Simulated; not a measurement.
# CsSeAg5S2, r2SCAN: a self-consistent calculation at fixed positions

Program: an electronic-structure code (development build), plane waves with its own PAW datasets. The cell is a known structure type with other elements put in, at an estimated volume. It was generated, and needn't be a real material.

## Input

Lengths are in Å, energies in eV and positions fractional. Keys for the starting density, mixing and convergence are left out.

```yaml
crystal:
  lattice:
    - [4.290467, 0.0, 0.0]
    - [0.0, 4.290467, 0.0]
    - [0.0, 0.0, 11.243187]
  atoms:
    - { symbol: Cs, position: [0.5, 0.5, 0.5] }
    - { symbol: Se, position: [0.5, 0.5, 0.0] }
    - { symbol: Ag, position: [0.0, 0.0, 0.0] }
    - { symbol: Ag, position: [0.0, 0.5, 0.1962] }
    - { symbol: Ag, position: [0.5, 0.0, 0.1962] }
    - { symbol: Ag, position: [0.0, 0.5, 0.8038] }
    - { symbol: Ag, position: [0.5, 0.0, 0.8038] }
    - { symbol: S, position: [0.0, 0.0, 0.32073] }
    - { symbol: S, position: [0.0, 0.0, 0.67927] }
kpoints:
  mp_grid: { grid: [4, 4, 2], shift: [0.0, 0.0, 0.5] }
magnetization:
  spin_polarized: false
scf:
  occupations: { method: fermi_dirac }
  lower_state_search: "off"
hamiltonian:
  pseudopotentials: { kind: paw }
  xc: r2scan
basis:
  ecutwfc: 500
```

## Result

- Free energy: -50998.7935 eV per cell, -5666.5326 eV per atom (its zero depends on the PAW datasets)
- Energy extrapolated to zero smearing: -50998.7730 eV per cell
- Valence electrons: 132
- k-points at the start of the run: 6
- Spin: not polarised

Electrons near each atom are the smooth valence density's integral over a sphere (radii in Å: Cs 1.40, Se 1.40, Ag 1.40, S 1.32). The spheres may overlap, only waves up to 11 Å⁻¹ are summed, and the values aren't ionic charges.

| Atom | Electrons |
|---|---|
| Cs 1 | 6.70 |
| Se 2 | 14.89 |
| Ag 3 | 17.90 |
| Ag 4 | 18.02 |
| Ag 5 | 18.02 |
| Ag 6 | 18.02 |
| Ag 7 | 18.02 |
| S 8 | 5.33 |
| S 9 | 5.33 |

Long-wave Fourier components of the smooth valence density, as its integral over the cell times exp(-iG·r), in electrons:

| h k l | d, Å | Re | Im |
|---|---|---|---|
| 0 0 1 | 11.243 | 45.1 | 0.00 |
| 0 0 2 | 5.622 | -21.1 | 0.00 |
| 0 1 0 | 4.290 | 5.47 | 0.00 |
| 1 0 0 | 4.290 | 5.47 | 0.00 |
| 0 1 1 | 4.008 | 3.51 | 0.00 |
| 0 1 -1 | 4.008 | 3.51 | 0.00 |
| 1 0 1 | 4.008 | 3.51 | 0.00 |
| 1 0 -1 | 4.008 | 3.51 | 0.00 |
| 0 0 3 | 3.748 | -19.5 | 0.00 |
| 0 1 2 | 3.411 | -5.77 | 0.00 |
| 0 1 -2 | 3.411 | -5.77 | 0.00 |
| 1 0 2 | 3.411 | -5.77 | 0.00 |
| 1 0 -2 | 3.411 | -5.77 | 0.00 |
| 1 1 0 | 3.034 | -18.9 | 0.00 |

This state isn't known to be the ground state.
